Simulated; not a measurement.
# Ga4Ca2, a composed functional +U: a self-consistent calculation at fixed positions

Program: an electronic-structure code (development build), plane waves with its own PAW datasets. The cell is a known structure type with other elements put in, then strained and with its atoms displaced. It was generated, and needn't be a real material.

## Input

Lengths are in Å, energies in eV and positions fractional. Keys for the starting density, mixing and convergence are left out.

```yaml
crystal:
  lattice:
    - [3.730426, -0.002017, 0.014226]
    - [-0.002017, 3.71446, -0.00561]
    - [0.030117, -0.011877, 7.923404]
  atoms:
    - { symbol: Ga, position: [0.000452, 0.503969, 0.079926] }
    - { symbol: Ga, position: [0.489951, 0.994939, 0.919785] }
    - { symbol: Ca, position: [0.994049, 0.503884, 0.654464] }
    - { symbol: Ca, position: [0.502999, 0.006975, 0.347825] }
    - { symbol: Ga, position: [0.989921, 0.518872, 0.322163] }
    - { symbol: Ga, position: [0.496366, 0.008439, 0.670947] }
kpoints:
  mp_grid: { grid: [5, 5, 3], shift: [0.5, 0.0, 0.5] }
magnetization:
  spin_polarized: false
scf:
  occupations: { method: fermi_dirac }
  lower_state_search: "off"
hamiltonian:
  pseudopotentials: { kind: paw }
  xc: { exchange: r2scan, correlation: pbe }
  hubbard:
    projectors: all-electron-ortho-atomic
    sites: [{ species: Ga, l: d, u_eff: 3.88 }]
basis:
  ecutwfc: 500
```

## Result

- Free energy: -18796.1347 eV per cell, -3132.6891 eV per atom (its zero depends on the PAW datasets)
- Energy extrapolated to zero smearing: -18796.0582 eV per cell
- Valence electrons: 72
- k-points at the start of the run: 38
- Spin: not polarised

Electrons near each atom are the smooth valence density's integral over a sphere (radii in Å: Ga 1.40, Ca 1.40). The spheres may overlap, only waves up to 11 Å⁻¹ are summed, and the values aren't ionic charges.

| Atom | Electrons |
|---|---|
| Ga 1 | 12.43 |
| Ga 2 | 12.33 |
| Ca 3 | 8.83 |
| Ca 4 | 8.83 |
| Ga 5 | 12.91 |
| Ga 6 | 12.84 |

Eigenvalues of the Hubbard occupation matrices (for one spin):

- Ga 1 3d: 1.00 1.00 1.00 1.00 1.00
- Ga 2 3d: 1.00 1.00 1.00 1.00 1.00
- Ga 5 3d: 1.00 1.00 1.00 1.00 1.00
- Ga 6 3d: 1.00 1.00 1.00 1.00 1.00

Long-wave Fourier components of the smooth valence density, as its integral over the cell times exp(-iG·r), in electrons:

| h k l | d, Å | Re | Im |
|---|---|---|---|
| 0 0 1 | 7.923 | -0.10 | -0.15 |
| 0 0 2 | 3.962 | -5.78 | -0.45 |
| 1 0 0 | 3.730 | 0.00 | 0.12 |
| 0 1 0 | 3.714 | 0.05 | 1.11 |
| 1 0 1 | 3.385 | 1.43 | -17.4 |
| 0 1 -1 | 3.367 | -1.59 | -16.1 |
| 1 0 -1 | 3.365 | -0.45 | 15.5 |
| 0 1 1 | 3.359 | 0.63 | 16.6 |
| 1 0 2 | 2.726 | -0.77 | -10.8 |
| 0 1 -2 | 2.714 | 1.59 | -10.3 |
| 0 1 2 | 2.706 | -0.22 | 10.1 |
| 1 0 -2 | 2.706 | -0.63 | 9.50 |
| 0 0 3 | 2.641 | 27.2 | 0.89 |
| 1 -1 0 | 2.634 | -43.4 | -3.06 |

This state isn't known to be the ground state.
